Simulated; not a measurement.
# C2NH7, B3LYP: a self-consistent calculation at fixed positions

Program: an electronic-structure code (development build), plane waves with its own PAW datasets. The system is an isolated atom, molecule or cluster in a periodic box.

## Input

Lengths are in Å, energies in eV and positions fractional. Keys for the starting density, mixing and convergence are left out.

```yaml
crystal:
  lattice:
    - [9.595237, 0.0, 0.0]
    - [0.0, 11.440888, 0.0]
    - [0.0, 0.0, 10.177075]
  atoms:
    - { symbol: C, position: [0.484517887, 0.605271157, 0.538503707] }
    - { symbol: C, position: [0.501646036, 0.487221236, 0.462200742] }
    - { symbol: "N", position: [0.570851536, 0.401672627, 0.551853618] }
    - { symbol: H, position: [0.435550617, 0.666234019, 0.477643372] }
    - { symbol: H, position: [0.589339023, 0.633706165, 0.56298633] }
    - { symbol: H, position: [0.427691765, 0.592026151, 0.624786201] }
    - { symbol: H, position: [0.560469668, 0.501043223, 0.375213799] }
    - { symbol: H, position: [0.397966086, 0.457099274, 0.439243147] }
    - { symbol: H, position: [0.496657682, 0.36795847, 0.610192215] }
    - { symbol: H, position: [0.602033914, 0.333765981, 0.488213144] }
kpoints:
  mp_grid: { grid: [1, 1, 1], shift: [0, 0, 0] }
magnetization:
  spin_polarized: false
scf:
  occupations: { method: fixed }
hamiltonian:
  pseudopotentials: { kind: paw }
  xc: b3lyp
basis:
  ecutwfc: 420
```

## Result

- Free energy: -1003.8122 eV per cell, -100.3812 eV per atom (its zero depends on the PAW datasets)
- Valence electrons: 20
- k-points at the start of the run: 1
- Spin: not polarised

Electrons near each atom are the smooth valence density's integral over a sphere (radii in Å: C 1.06, N 1.02, H 0.66). The spheres may overlap, only waves up to 11 Å⁻¹ are summed, and the values aren't ionic charges.

| Atom | Electrons |
|---|---|
| C 1 | 4.70 |
| C 2 | 4.67 |
| N 3 | 5.41 |
| H 4 | 0.94 |
| H 5 | 0.89 |
| H 6 | 0.94 |
| H 7 | 0.93 |
| H 8 | 0.92 |
| H 9 | 1.00 |
| H 10 | 0.91 |

Long-wave Fourier components of the smooth valence density, as its integral over the cell times exp(-iG·r), in electrons:

| h k l | d, Å | Re | Im |
|---|---|---|---|
| 0 1 0 | 11.441 | -15.9 | -0.43 |
| 0 0 1 | 10.177 | -17.8 | 2.08 |
| 1 0 0 | 9.595 | -17.8 | 1.90 |
| 0 1 1 | 7.604 | 14.1 | -0.86 |
| 0 1 -1 | 7.604 | 14.0 | 1.62 |
| 1 1 0 | 7.352 | 16.1 | -1.23 |
| 1 -1 0 | 7.352 | 12.3 | -1.56 |
| 1 0 1 | 6.981 | 15.3 | -3.53 |
| 1 0 -1 | 6.981 | 16.4 | 0.08 |
| 1 1 1 | 5.960 | -13.9 | 2.66 |
| 1 1 -1 | 5.960 | -14.7 | -0.41 |
| 1 -1 1 | 5.960 | -10.4 | 1.97 |
| 1 -1 -1 | 5.960 | -11.3 | 0.80 |
| 0 2 0 | 5.720 | 6.79 | 1.07 |

This state isn't known to be the ground state.
